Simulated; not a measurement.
# Co6MgP4, PBE: a self-consistent calculation at fixed positions

Program: an electronic-structure code (development build), plane waves with its own PAW datasets. The cell matches entry 1531398 of the Crystallography Open Database, at 1.039 times its volume per atom.

## Input

Lengths are in Å, energies in eV and positions fractional. Keys for the starting density, mixing and convergence are left out.

```yaml
crystal:
  lattice:
    - [3.346781, 5.796793, 0.0]
    - [-3.346781, 5.796793, 0.0]
    - [0.0, 0.0, 3.423247]
  atoms:
    - { symbol: Co, position: [0.5355, 0.929, 0.0] }
    - { symbol: Co, position: [0.929, 0.5355, 0.0] }
    - { symbol: Co, position: [0.5355, 0.5355, 0.0] }
    - { symbol: Co, position: [0.1996, 0.6008, 0.5] }
    - { symbol: Co, position: [0.6008, 0.1996, 0.5] }
    - { symbol: Co, position: [0.1996, 0.1996, 0.5] }
    - { symbol: Mg, position: [0.0, 0.0, 0.0] }
    - { symbol: P, position: [0.8151, 0.3698, 0.5] }
    - { symbol: P, position: [0.3698, 0.8151, 0.5] }
    - { symbol: P, position: [0.8151, 0.8151, 0.5] }
    - { symbol: P, position: [0.3333, 0.3334, 0.0] }
kpoints:
  mp_grid: { grid: [3, 3, 5], shift: [0.0, 0.0, 0.5] }
magnetization:
  spin_polarized: false
scf:
  occupations: { method: fermi_dirac }
  lower_state_search: "off"
hamiltonian:
  pseudopotentials: { kind: paw }
  xc: pbe
basis:
  ecutwfc: 420
```

## Result

- Free energy: -35710.3132 eV per cell, -3246.3921 eV per atom (its zero depends on the PAW datasets)
- Energy extrapolated to zero smearing: -35710.1853 eV per cell
- Valence electrons: 132
- k-points at the start of the run: 12
- Spin: not polarised

Electrons near each atom are the smooth valence density's integral over a sphere (radii in Å: Co 1.39, Mg 1.40, P 1.39). The spheres may overlap, only waves up to 11 Å⁻¹ are summed, and the values aren't ionic charges.

| Atom | Electrons |
|---|---|
| Co 1 | 17.16 |
| Co 2 | 17.16 |
| Co 3 | 17.16 |
| Co 4 | 17.27 |
| Co 5 | 17.27 |
| Co 6 | 17.27 |
| Mg 7 | 8.98 |
| P 8 | 5.02 |
| P 9 | 5.02 |
| P 10 | 5.02 |
| P 11 | 5.33 |

Long-wave Fourier components of the smooth valence density, as its integral over the cell times exp(-iG·r), in electrons:

| h k l | d, Å | Re | Im |
|---|---|---|---|
| 0 1 0 | 5.797 | -11.8 | -5.84 |
| 1 1 0 | 5.797 | -11.8 | 5.84 |
| 1 0 0 | 5.797 | -11.8 | -5.84 |
| 0 0 1 | 3.423 | 2.92 | 0.00 |
| 1 2 0 | 3.347 | -8.27 | 0.00 |
| 1 -1 0 | 3.347 | -8.27 | 0.00 |
| 2 1 0 | 3.347 | -8.27 | 0.00 |
| 0 1 1 | 2.948 | -4.93 | 24.0 |
| 0 1 -1 | 2.948 | -4.93 | 24.0 |
| 1 0 1 | 2.948 | -4.93 | 24.0 |
| 1 0 -1 | 2.948 | -4.93 | 24.0 |
| 1 1 1 | 2.948 | -4.93 | -24.0 |
| 1 1 -1 | 2.948 | -4.93 | -24.0 |
| 0 2 0 | 2.898 | 17.6 | -22.2 |

This state isn't known to be the ground state.
